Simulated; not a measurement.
# Er2, PBE: a self-consistent calculation at fixed positions

Program: an electronic-structure code (development build), plane waves with its own PAW datasets. The system is an isolated atom, molecule or cluster in a periodic box.

## Input

Lengths are in Å, energies in eV and positions fractional. Keys for the starting density, mixing and convergence are left out.

```yaml
crystal:
  lattice:
    - [9.574215, 0.0, 0.0]
    - [0.0, 10.863498, 0.0]
    - [0.0, 0.0, 7.181278]
  atoms:
    - { symbol: Er, position: [0.383225, 0.881666, 0.257496] }
    - { symbol: Er, position: [0.150739, 0.654122, 0.2686] }
kpoints:
  mp_grid: { grid: [1, 1, 1], shift: [0.0, 0.0, 0.0] }
magnetization:
  spin_polarized: false
scf:
  occupations: { method: fermi_dirac }
  lower_state_search: "off"
hamiltonian:
  pseudopotentials: { kind: paw }
  xc: pbe
basis:
  ecutwfc: 420
```

## Result

- Free energy: -24168.6429 eV per cell, -12084.3215 eV per atom (its zero depends on the PAW datasets)
- Energy extrapolated to zero smearing: -24168.0607 eV per cell
- Valence electrons: 44
- k-points at the start of the run: 1
- Spin: not polarised

Electrons near each atom are the smooth valence density's integral over a sphere (radii in Å: Er 1.40). The spheres may overlap, only waves up to 11 Å⁻¹ are summed, and the values aren't ionic charges.

| Atom | Electrons |
|---|---|
| Er 1 | 19.94 |
| Er 2 | 19.94 |

Long-wave Fourier components of the smooth valence density, as its integral over the cell times exp(-iG·r), in electrons:

| h k l | d, Å | Re | Im |
|---|---|---|---|
| 0 1 0 | 10.864 | 3.56 | 31.5 |
| 1 0 0 | 9.574 | -3.30 | -30.8 |
| 1 1 0 | 7.183 | 4.85 | -1.08 |
| 1 -1 0 | 7.183 | -40.1 | -0.23 |
| 0 0 1 | 7.181 | -3.26 | -39.6 |
| 0 1 1 | 5.991 | 29.3 | -5.77 |
| 0 1 -1 | 5.991 | -28.1 | 0.86 |
| 1 0 1 | 5.745 | -28.7 | 5.49 |
| 1 0 -1 | 5.745 | 27.5 | -0.68 |
| 0 2 0 | 5.432 | -5.16 | 1.18 |
| 1 1 1 | 5.079 | -1.78 | -5.73 |
| 1 1 -1 | 5.079 | 0.47 | 3.44 |
| 1 -1 1 | 5.079 | 2.81 | 36.8 |
| 1 -1 -1 | 5.079 | 3.23 | -36.7 |

This state isn't known to be the ground state.
